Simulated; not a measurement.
# Cr2Se2, PBE +U: a self-consistent calculation at fixed positions

Program: an electronic-structure code (development build), plane waves with its own PAW datasets. The cell is a known structure type with other elements put in, at an estimated volume. It was generated, and needn't be a real material.

## Input

Lengths are in Å, energies in eV and positions fractional. Keys for the starting density, mixing and convergence are left out.

```yaml
crystal:
  lattice:
    - [5.39665821, 2.6983291, 2.6983291]
    - [2.6983291, 5.39665821, 2.6983291]
    - [2.6983291, 2.6983291, 5.39665821]
  atoms:
    - { symbol: Cr, position: [0.0, 0.0, 0.0], spin: 3.0 }
    - { symbol: Cr, position: [0.5, 0.5, 0.5], spin: -3.0 }
    - { symbol: Se, position: [0.25, 0.25, 0.25] }
    - { symbol: Se, position: [0.75, 0.75, 0.75] }
kpoints:
  mp_grid: { grid: [6, 6, 6], shift: [0.0, 0.0, 0.0] }
magnetization:
  spin_polarized: true
scf:
  occupations: { method: fermi_dirac }
hamiltonian:
  pseudopotentials: { kind: paw }
  xc: pbe
  hubbard:
    sites: [{ species: Cr, l: d, u_eff: 3.41 }]
    projectors: all-electron-ortho-atomic
basis:
  ecutwfc: 420
```

## Result

- Free energy: -17692.1673 eV per cell, -4423.0418 eV per atom (its zero depends on the PAW datasets)
- Energy extrapolated to zero smearing: -17692.1424 eV per cell
- Valence electrons: 60
- k-points at the start of the run: 112 (the crystal's symmetry wasn't imposed)
- Spin: collinear
- Total spin moment of the cell: about -8.0 μB

Electrons near each atom are the smooth valence density's integral over a sphere (radii in Å: Cr 1.40, Se 1.40). The spheres may overlap, only waves up to 11 Å⁻¹ are summed, and the values aren't ionic charges. The spin moments are the program's own, from other spheres that don't overlap.

| Atom | Electrons | Spin moment, μB |
|---|---|---|
| Cr 1 | 13.03 | -3.84 |
| Cr 2 | 13.03 | -3.84 |
| Se 3 | 15.15 | 0.24 |
| Se 4 | 15.15 | 0.24 |

Long-wave Fourier components of the smooth valence density, as the integral over the cell of the density times exp(-iG·r), in electrons:

| h k l | d, Å | Re | Im |
|---|---|---|---|
| 0 1 1 | 3.116 | -3.11 | 0.00 |
| 1 0 1 | 3.116 | -3.11 | 0.00 |
| 1 1 0 | 3.116 | -3.11 | 0.00 |
| 2 2 2 | 3.116 | -3.10 | 0.00 |
| 1 1 2 | 2.698 | 37.7 | 0.00 |
| 1 2 1 | 2.698 | 37.7 | 0.00 |
| 2 1 1 | 2.698 | 37.7 | 0.00 |
| 0 1 -1 | 1.908 | 27.6 | 0.00 |
| 1 0 -1 | 1.908 | 27.6 | 0.00 |
| 1 -1 0 | 1.908 | 27.6 | 0.00 |
| 2 3 3 | 1.908 | 27.6 | 0.00 |
| 3 3 2 | 1.908 | 27.6 | 0.00 |
| 3 2 3 | 1.908 | 27.6 | 0.00 |
| 0 0 2 | 1.627 | -1.95 | 0.00 |

This state isn't known to be the ground state.
